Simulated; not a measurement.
# C4OsSb, PBE with spin-orbit coupling: a self-consistent calculation at fixed positions

Program: an electronic-structure code (development build), plane waves with its own PAW datasets. The cell is a crystal's, with a point defect. It was generated, and needn't be a real material.

## Input

Lengths are in Å, energies in eV and positions fractional. Keys for the starting density, mixing and convergence are left out.

```yaml
crystal:
  lattice:
    - [3.104663, 3.248497, 0.050247]
    - [3.42252, -3.551198, 0.07045]
    - [-0.054191, 0.008638, -2.818857]
  atoms:
    - { symbol: C, position: [0.159996, 0.817222, 0.5168] }
    - { symbol: C, position: [0.831899, 0.176499, 0.505784] }
    - { symbol: Os, position: [0.999623, 0.989879, 0.00941], spin: 2, spin_axis: [-0.01922, 0.00306, -0.99981] }
    - { symbol: C, position: [0.274333, 0.29017, 0.001958] }
    - { symbol: C, position: [0.726815, 0.69739, 0.989928] }
    - { symbol: Sb, position: [0.417999, 0.504741, 0.493651] }
kpoints:
  mp_grid: { grid: [4, 4, 6], shift: [0.5, 0.5, 0.5] }
magnetization:
  noncollinear: true
  spin_orbit: true
scf:
  occupations: { method: fermi_dirac }
hamiltonian:
  pseudopotentials: { kind: paw_fr }
  xc: pbe
basis:
  ecutwfc: 420
```

## Result

- Free energy: -18886.0961 eV per cell, -3147.6827 eV per atom (its zero depends on the PAW datasets)
- Energy extrapolated to zero smearing: -18886.0404 eV per cell
- Valence electrons: 47
- k-points at the start of the run: 96
- Spin: spinor wavefunctions, with every site's spin moment under 0.01 μB

Electrons near each atom are the smooth valence density's integral over a sphere (radii in Å: C 1.06, Os 1.40, Sb 1.40). The spheres may overlap, only waves up to 11 Å⁻¹ are summed, and the values aren't ionic charges.

| Atom | Electrons |
|---|---|
| C 1 | 4.50 |
| C 2 | 4.05 |
| Os 3 | 17.00 |
| C 4 | 4.46 |
| C 5 | 3.94 |
| Sb 6 | 14.45 |

Long-wave Fourier components of the smooth valence density, as its integral over the cell times exp(-iG·r), in electrons:

| h k l | d, Å | Re | Im |
|---|---|---|---|
| 0 1 0 | 4.926 | 1.66 | 1.09 |
| 1 0 0 | 4.489 | 4.41 | -5.57 |
| 1 -1 0 | 3.389 | 20.6 | 4.12 |
| 1 1 0 | 3.251 | 18.4 | 5.16 |
| 0 0 1 | 2.817 | 0.22 | -0.42 |
| 0 1 -1 | 2.479 | 12.2 | 0.03 |
| 0 2 0 | 2.463 | 9.06 | 0.27 |
| 0 1 1 | 2.414 | 11.4 | -0.07 |
| 1 0 -1 | 2.412 | 11.0 | 3.56 |
| 1 0 1 | 2.361 | 10.4 | 3.40 |
| 2 0 0 | 2.244 | 5.04 | 5.78 |
| 1 -2 0 | 2.198 | -3.88 | -4.12 |
| 1 -1 1 | 2.170 | 5.10 | -4.39 |
| 1 1 -1 | 2.170 | -5.64 | -2.36 |

This state isn't known to be the ground state.
